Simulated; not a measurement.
# P2EuNi2, r2SCAN: a self-consistent calculation at fixed positions

Program: an electronic-structure code (development build), plane waves with its own PAW datasets. The cell is a known structure type with other elements put in, at an estimated volume. It was generated, and needn't be a real material.

## Input

Lengths are in Å, energies in eV and positions fractional. Keys for the starting density, mixing and convergence are left out.

```yaml
crystal:
  lattice:
    - [0.0, 4.032848, 0.0]
    - [4.032848, 0.0, 0.0]
    - [2.016424, 2.016424, -4.847067]
  atoms:
    - { symbol: P, position: [0.376, 0.376, 0.248] }
    - { symbol: P, position: [0.624, 0.624, 0.752] }
    - { symbol: Eu, position: [0.0, 0.0, 0.0] }
    - { symbol: Ni, position: [0.75, 0.25, 0.5] }
    - { symbol: Ni, position: [0.25, 0.75, 0.5] }
kpoints:
  mp_grid: { grid: [5, 5, 4], shift: [0.0, 0.0, 0.0] }
magnetization:
  spin_polarized: false
scf:
  occupations: { method: fermi_dirac, width: 0.1427 }
  lower_state_search: standard
hamiltonian:
  pseudopotentials: { kind: paw }
  xc: r2scan
basis:
  ecutwfc: 500
```

## Result

- Free energy: -21986.7761 eV per cell, -4397.3552 eV per atom (its zero depends on the PAW datasets)
- Energy extrapolated to zero smearing: -21986.6279 eV per cell
- Valence electrons: 63
- k-points at the start of the run: 33
- Spin: not polarised

Electrons near each atom are the smooth valence density's integral over a sphere (radii in Å: P 1.39, Eu 1.40, Ni 1.38). The spheres may overlap, only waves up to 11 Å⁻¹ are summed, and the values aren't ionic charges.

| Atom | Electrons |
|---|---|
| P 1 | 4.77 |
| P 2 | 4.77 |
| Eu 3 | 14.76 |
| Ni 4 | 17.80 |
| Ni 5 | 17.80 |

Long-wave Fourier components of the smooth valence density, as its integral over the cell times exp(-iG·r), in electrons:

| h k l | d, Å | Re | Im |
|---|---|---|---|
| 0 0 1 | 4.847 | -18.8 | 0.00 |
| 0 1 0 | 3.724 | 7.71 | 0.00 |
| 0 1 1 | 3.724 | 7.71 | 0.00 |
| 1 0 0 | 3.724 | 7.71 | 0.00 |
| 1 0 1 | 3.724 | 7.71 | 0.00 |
| 1 1 1 | 2.852 | -14.4 | 0.00 |
| 1 -1 0 | 2.852 | -14.4 | 0.00 |
| 0 1 2 | 2.522 | 9.57 | 0.00 |
| 0 1 -1 | 2.522 | 9.57 | 0.00 |
| 1 0 2 | 2.522 | 9.57 | 0.00 |
| 1 0 -1 | 2.522 | 9.57 | 0.00 |
| 1 1 0 | 2.458 | 32.3 | 0.00 |
| 1 1 2 | 2.458 | 32.3 | 0.00 |
| 1 -1 1 | 2.458 | 32.3 | 0.00 |

This state isn't known to be the ground state.
